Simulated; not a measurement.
# Al4Li9, r2SCAN: a self-consistent calculation at fixed positions

Program: an electronic-structure code (development build), plane waves with its own PAW datasets. The cell is strained, with displaced atoms. It was generated, and needn't be a real material.

## Input

Lengths are in Å, energies in eV and positions fractional. Keys for the starting density, mixing and convergence are left out.

```yaml
crystal:
  lattice:
    - [0.047274, 4.411757, 0.115884]
    - [9.523182, -2.10661, -0.161389]
    - [1.492051, -0.119779, -5.197126]
  atoms:
    - { symbol: Al, position: [0.904844, 0.667956, 0.237957] }
    - { symbol: Al, position: [0.251639, 0.337812, 0.841577] }
    - { symbol: Al, position: [0.400832, 0.779953, 0.957372] }
    - { symbol: Al, position: [0.669045, 0.254848, 0.059352] }
    - { symbol: Li, position: [0.015768, 0.015006, 0.956141] }
    - { symbol: Li, position: [0.985137, 0.824768, 0.722698] }
    - { symbol: Li, position: [0.12959, 0.181812, 0.373194] }
    - { symbol: Li, position: [0.228531, 0.467441, 0.13393] }
    - { symbol: Li, position: [0.86189, 0.531166, 0.909795] }
    - { symbol: Li, position: [0.254137, 0.598758, 0.586401] }
    - { symbol: Li, position: [0.705002, 0.379744, 0.517712] }
    - { symbol: Li, position: [0.413235, 0.88354, 0.335145] }
    - { symbol: Li, position: [0.597967, 0.083844, 0.646681] }
kpoints:
  mp_grid: { grid: [4, 2, 4], shift: [0.0, 0.0, 0.0] }
magnetization:
  spin_polarized: false
scf:
  occupations: { method: fermi_dirac }
  lower_state_search: "off"
hamiltonian:
  pseudopotentials: { kind: paw }
  xc: r2scan
basis:
  ecutwfc: 500
```

## Result

- Free energy: -4006.9845 eV per cell, -308.2296 eV per atom (its zero depends on the PAW datasets)
- Energy extrapolated to zero smearing: -4006.9167 eV per cell
- Valence electrons: 39
- k-points at the start of the run: 20
- Spin: not polarised

Electrons near each atom are the smooth valence density's integral over a sphere (radii in Å: Al 1.40, Li 1.40). The spheres may overlap, only waves up to 11 Å⁻¹ are summed, and the values aren't ionic charges.

| Atom | Electrons |
|---|---|
| Al 1 | 2.02 |
| Al 2 | 2.20 |
| Al 3 | 2.05 |
| Al 4 | 2.11 |
| Li 5 | 2.56 |
| Li 6 | 2.87 |
| Li 7 | 2.68 |
| Li 8 | 2.89 |
| Li 9 | 2.91 |
| Li 10 | 2.85 |
| Li 11 | 2.74 |
| Li 12 | 2.62 |
| Li 13 | 2.60 |

Long-wave Fourier components of the smooth valence density, as its integral over the cell times exp(-iG·r), in electrons:

| h k l | d, Å | Re | Im |
|---|---|---|---|
| 0 1 0 | 9.143 | -2.34 | -0.15 |
| 0 1 1 | 5.188 | -1.96 | 1.32 |
| 0 0 1 | 5.175 | 1.24 | 1.76 |
| 0 2 0 | 4.572 | 1.41 | 0.90 |
| 1 0 0 | 4.318 | 2.71 | -2.39 |
| 1 -1 0 | 4.250 | -3.08 | -0.89 |
| 0 2 1 | 4.052 | 2.44 | 2.36 |
| 0 1 -1 | 4.034 | 0.04 | 0.27 |
| 1 1 0 | 3.632 | 0.83 | 1.38 |
| 1 -2 0 | 3.513 | 1.29 | 2.04 |
| 1 -1 -1 | 3.492 | 0.35 | 0.32 |
| 1 0 1 | 3.343 | 0.49 | 1.48 |
| 1 0 -1 | 3.289 | 6.21 | -1.23 |
| 1 -2 -1 | 3.235 | -1.92 | -1.63 |

This state isn't known to be the ground state.
